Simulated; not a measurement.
# Bi2Mg2Ba, PBE: a self-consistent calculation at fixed positions

Program: an electronic-structure code (development build), plane waves with its own PAW datasets. The cell matches entry 7221204 of the Crystallography Open Database, at 0.987 times its volume per atom.

## Input

Lengths are in Å, energies in eV and positions fractional. Keys for the starting density, mixing and convergence are left out.

```yaml
crystal:
  lattice:
    - [2.419219, 4.190207, 0.0]
    - [-2.419219, 4.190207, 0.0]
    - [0.0, 0.0, 8.183531]
  atoms:
    - { symbol: Bi, position: [0.3333, 0.3334, 0.2641] }
    - { symbol: Bi, position: [0.6667, 0.6666, 0.7359] }
    - { symbol: Mg, position: [0.3333, 0.3334, 0.6274] }
    - { symbol: Mg, position: [0.6667, 0.6666, 0.3726] }
    - { symbol: Ba, position: [0.0, 0.0, 0.0] }
kpoints:
  mp_grid: { grid: [4, 4, 3], shift: [0.0, 0.0, 0.5] }
magnetization:
  spin_polarized: false
scf:
  occupations: { method: fermi_dirac }
  lower_state_search: "off"
hamiltonian:
  pseudopotentials: { kind: paw }
  xc: pbe
basis:
  ecutwfc: 420
```

## Result

- Free energy: -34593.3098 eV per cell, -6918.6620 eV per atom (its zero depends on the PAW datasets)
- Energy extrapolated to zero smearing: -34593.3082 eV per cell
- Valence electrons: 60
- k-points at the start of the run: 17
- Spin: not polarised

Electrons near each atom are the smooth valence density's integral over a sphere (radii in Å: Bi 1.40, Mg 1.40, Ba 1.40). The spheres may overlap, only waves up to 11 Å⁻¹ are summed, and the values aren't ionic charges.

| Atom | Electrons |
|---|---|
| Bi 1 | 13.05 |
| Bi 2 | 13.05 |
| Mg 3 | 8.86 |
| Mg 4 | 8.86 |
| Ba 5 | 7.37 |

Long-wave Fourier components of the smooth valence density, as its integral over the cell times exp(-iG·r), in electrons:

| h k l | d, Å | Re | Im |
|---|---|---|---|
| 0 0 1 | 8.184 | -7.06 | 0.00 |
| 0 1 0 | 4.190 | -13.2 | 0.00 |
| 1 0 0 | 4.190 | -13.2 | 0.00 |
| 1 1 0 | 4.190 | -13.2 | 0.00 |
| 0 0 2 | 4.092 | -15.8 | 0.00 |
| 0 1 1 | 3.730 | 3.70 | 0.00 |
| 0 1 -1 | 3.730 | 18.3 | 0.00 |
| 1 0 1 | 3.730 | 3.69 | 0.00 |
| 1 0 -1 | 3.730 | 18.3 | 0.00 |
| 1 1 1 | 3.730 | 18.3 | 0.00 |
| 1 1 -1 | 3.730 | 3.69 | 0.00 |
| 0 1 2 | 2.928 | 1.31 | 0.00 |
| 0 1 -2 | 2.928 | 20.8 | 0.00 |
| 1 0 2 | 2.928 | 1.29 | 0.00 |

This state isn't known to be the ground state.
